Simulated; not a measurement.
# Zn2V4O8, PBE +U: a self-consistent calculation at fixed positions

Program: an electronic-structure code (development build), plane waves with its own PAW datasets. The cell is a known structure type with other elements put in, at an estimated volume. It was generated, and needn't be a real material.

## Input

Lengths are in Å, energies in eV and positions fractional. Keys for the starting density, mixing and convergence are left out.

```yaml
crystal:
  lattice:
    - [0.0, 4.25222514, 4.25222514]
    - [4.25222514, 0.0, 4.25222514]
    - [4.25222514, 4.25222514, 0.0]
  atoms:
    - { symbol: Zn, position: [0.125, 0.125, 0.125] }
    - { symbol: Zn, position: [0.875, 0.875, 0.875] }
    - { symbol: V, position: [0.5, 0.5, 0.5] }
    - { symbol: V, position: [0.0, 0.5, 0.5] }
    - { symbol: V, position: [0.5, 0.5, 0.0] }
    - { symbol: V, position: [0.5, 0.0, 0.5] }
    - { symbol: O, position: [0.2622, 0.2622, 0.2622] }
    - { symbol: O, position: [0.2866, 0.7378, 0.7378] }
    - { symbol: O, position: [0.2622, 0.2622, 0.7134] }
    - { symbol: O, position: [0.7378, 0.2866, 0.7378] }
    - { symbol: O, position: [0.7134, 0.2622, 0.2622] }
    - { symbol: O, position: [0.7378, 0.7378, 0.7378] }
    - { symbol: O, position: [0.2622, 0.7134, 0.2622] }
    - { symbol: O, position: [0.7378, 0.7378, 0.2866] }
kpoints:
  mp_grid: { grid: [4, 4, 4], shift: [0.0, 0.0, 0.0] }
magnetization:
  spin_polarized: true
scf:
  occupations: { method: fermi_dirac }
hamiltonian:
  pseudopotentials: { kind: paw }
  xc: pbe
  hubbard: { projectors: atomic, sites: [{ species: V, l: d, u_eff: 4.16 }] }
basis:
  ecutwfc: 420
```

## Result

- Free energy: -22822.2231 eV per cell, -1630.1588 eV per atom (its zero depends on the PAW datasets)
- Energy extrapolated to zero smearing: -22822.2231 eV per cell
- Valence electrons: 124
- k-points at the start of the run: 36 (the crystal's symmetry wasn't imposed)
- Spin: collinear
- Total spin moment of the cell: about 0.0 μB

Electrons near each atom are the smooth valence density's integral over a sphere (radii in Å: Zn 1.40, V 1.40, O 0.95). The spheres may overlap, only waves up to 11 Å⁻¹ are summed, and the values aren't ionic charges. The spin moments are the program's own, from other spheres that don't overlap.

| Atom | Electrons | Spin moment, μB |
|---|---|---|
| Zn 1 | 11.55 | 0.00 |
| Zn 2 | 11.55 | 0.00 |
| V 3 | 12.73 | 1.55 |
| V 4 | 12.73 | -1.56 |
| V 5 | 12.73 | 1.56 |
| V 6 | 12.73 | -1.55 |
| O 7 | 5.76 | 0.02 |
| O 8 | 5.76 | 0.00 |
| O 9 | 5.76 | 0.00 |
| O 10 | 5.76 | -0.02 |
| O 11 | 5.76 | 0.00 |
| O 12 | 5.76 | 0.02 |
| O 13 | 5.76 | -0.02 |
| O 14 | 5.76 | 0.00 |

Long-wave Fourier components of the smooth valence density, as its integral over the cell times exp(-iG·r), in electrons:

| h k l | d, Å | Re | Im |
|---|---|---|---|
| 0 0 1 | 4.910 | -11.8 | 0.00 |
| 0 1 0 | 4.910 | -11.8 | 0.00 |
| 1 0 0 | 4.910 | -11.8 | 0.00 |
| 1 1 1 | 4.910 | 11.8 | 0.00 |
| 0 1 -1 | 3.007 | 17.7 | 0.00 |
| 1 0 -1 | 3.007 | 17.7 | 0.00 |
| 1 1 2 | 3.007 | -17.7 | 0.00 |
| 1 2 1 | 3.007 | -17.7 | 0.00 |
| 1 -1 0 | 3.007 | 17.7 | 0.00 |
| 2 1 1 | 3.007 | -17.7 | 0.00 |
| 0 1 2 | 2.564 | -24.3 | 0.00 |
| 0 2 1 | 2.564 | -24.2 | 0.00 |
| 1 0 2 | 2.564 | -24.2 | 0.00 |
| 1 1 -1 | 2.564 | 24.3 | 0.00 |

This state isn't known to be the ground state.
